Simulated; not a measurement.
# Ti2O6Eu2, PBE: a self-consistent calculation at fixed positions

Program: an electronic-structure code (development build), plane waves with its own PAW datasets. The cell is strained, with displaced atoms. It was generated, and needn't be a real material.

## Input

Lengths are in Å, energies in eV and positions fractional. Keys for the starting density, mixing and convergence are left out.

```yaml
crystal:
  lattice:
    - [7.721102, -0.007723, -0.00734]
    - [-0.003862, 3.846987, -0.020371]
    - [-0.00367, -0.020371, 3.862937]
  atoms:
    - { symbol: Ti, position: [0.249802, 0.515766, 0.499329] }
    - { symbol: Ti, position: [0.744915, 0.541178, 0.518367] }
    - { symbol: O, position: [0.242106, 0.512842, 0.043862] }
    - { symbol: O, position: [0.758157, 0.542932, 0.011559] }
    - { symbol: O, position: [0.982242, 0.457958, 0.459264] }
    - { symbol: O, position: [0.502259, 0.490332, 0.503] }
    - { symbol: O, position: [0.259288, 0.033341, 0.443781] }
    - { symbol: O, position: [0.766, 0.98072, 0.478497] }
    - { symbol: Eu, position: [0.996352, 0.985579, 0.026441] }
    - { symbol: Eu, position: [0.518844, 0.968403, 0.003071] }
kpoints:
  mp_grid: { grid: [3, 5, 5], shift: [0.5, 0.0, 0.0] }
magnetization:
  spin_polarized: false
scf:
  occupations: { method: fermi_dirac }
  lower_state_search: "off"
hamiltonian:
  pseudopotentials: { kind: paw }
  xc: pbe
basis:
  ecutwfc: 420
```

## Result

- Free energy: -25938.3324 eV per cell, -2593.8332 eV per atom (its zero depends on the PAW datasets)
- Energy extrapolated to zero smearing: -25937.6132 eV per cell
- Valence electrons: 94
- k-points at the start of the run: 38
- Spin: not polarised

Electrons near each atom are the smooth valence density's integral over a sphere (radii in Å: Ti 1.40, O 0.95, Eu 1.40). The spheres may overlap, only waves up to 11 Å⁻¹ are summed, and the values aren't ionic charges.

| Atom | Electrons |
|---|---|
| Ti 1 | 12.36 |
| Ti 2 | 12.95 |
| O 3 | 5.78 |
| O 4 | 5.79 |
| O 5 | 5.76 |
| O 6 | 5.77 |
| O 7 | 5.76 |
| O 8 | 5.84 |
| Eu 9 | 14.76 |
| Eu 10 | 14.77 |

Long-wave Fourier components of the smooth valence density, as the integral over the cell of the density times exp(-iG·r), in electrons:

| h k l | d, Å | Re | Im |
|---|---|---|---|
| 1 0 0 | 7.721 | 0.58 | 2.84 |
| 0 0 1 | 3.863 | -3.75 | -6.66 |
| 2 0 0 | 3.861 | -4.23 | -0.17 |
| 0 1 0 | 3.847 | -3.72 | 6.13 |
| 1 0 -1 | 3.457 | 3.40 | 3.94 |
| 1 0 1 | 3.452 | -2.19 | -2.09 |
| 1 -1 0 | 3.446 | 4.30 | 3.31 |
| 1 1 0 | 3.440 | -3.57 | -0.69 |
| 0 1 -1 | 2.740 | 22.9 | 5.25 |
| 2 0 -1 | 2.733 | 21.8 | -3.46 |
| 2 0 1 | 2.728 | 22.8 | -3.18 |
| 2 -1 0 | 2.728 | 21.5 | 1.65 |
| 2 1 0 | 2.722 | 22.8 | -2.99 |
| 0 1 1 | 2.711 | 22.0 | 1.34 |

This state isn't known to be the ground state. Spin polarisation was switched off, and a magnetic state may lie much lower.
